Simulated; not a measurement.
# Hf2Ru2, PBE: a self-consistent calculation at fixed positions

Program: an electronic-structure code (development build), plane waves with its own PAW datasets. The cell is a crystal's, with a point defect. It was generated, and needn't be a real material.

## Input

Lengths are in Å, energies in eV and positions fractional. Keys for the starting density, mixing and convergence are left out.

```yaml
crystal:
  lattice:
    - [6.612998, -0.079921, 0.046649]
    - [-0.03996, 3.225114, -0.044653]
    - [0.023324, -0.044653, 3.158607]
  atoms:
    - { symbol: Hf, position: [0.260432, 0.494643, 0.502596] }
    - { symbol: Ru, position: [0.752329, 0.519924, 0.498659] }
    - { symbol: Hf, position: [0.995858, 0.98599, 0.007213] }
    - { symbol: Ru, position: [0.482949, 0.982473, 0.995942] }
kpoints:
  mp_grid: { grid: [3, 6, 6], shift: [0.0, 0.0, 0.0] }
magnetization:
  spin_polarized: true
scf:
  occupations: { method: fermi_dirac, width: 0.1016 }
hamiltonian:
  pseudopotentials: { kind: paw }
  xc: pbe
basis:
  ecutwfc: 420
```

## Result

- Free energy: -43200.2222 eV per cell, -10800.0555 eV per atom (its zero depends on the PAW datasets)
- Energy extrapolated to zero smearing: -43200.1429 eV per cell
- Valence electrons: 84
- k-points at the start of the run: 56
- Spin: collinear, with every site's spin moment under 0.01 μB

Electrons near each atom are the smooth valence density's integral over a sphere (radii in Å: Hf 1.40, Ru 1.40). The spheres may overlap, only waves up to 11 Å⁻¹ are summed, and the values aren't ionic charges.

| Atom | Electrons |
|---|---|
| Hf 1 | 24.46 |
| Ru 2 | 15.09 |
| Hf 3 | 24.37 |
| Ru 4 | 15.18 |

Long-wave Fourier components of the smooth valence density, as its integral over the cell times exp(-iG·r), in electrons:

| h k l | d, Å | Re | Im |
|---|---|---|---|
| 1 0 0 | 6.611 | 8.08 | -10.2 |
| 2 0 0 | 3.305 | -0.14 | 6.06 |
| 0 1 0 | 3.224 | -0.05 | 3.44 |
| 0 0 1 | 3.158 | -0.02 | -0.35 |
| 1 -1 0 | 2.925 | 10.4 | 6.61 |
| 1 1 0 | 2.870 | 6.96 | 7.63 |
| 1 0 1 | 2.865 | 9.02 | 6.01 |
| 1 0 -1 | 2.834 | 8.18 | 8.02 |
| 2 -1 0 | 2.336 | 42.9 | -1.40 |
| 2 0 1 | 2.299 | 42.0 | -0.43 |
| 0 1 -1 | 2.288 | 41.9 | 2.21 |
| 2 1 0 | 2.280 | 41.2 | 1.75 |
| 2 0 -1 | 2.268 | 41.4 | 0.80 |
| 0 1 1 | 2.225 | 40.6 | 0.94 |

This state isn't known to be the ground state.
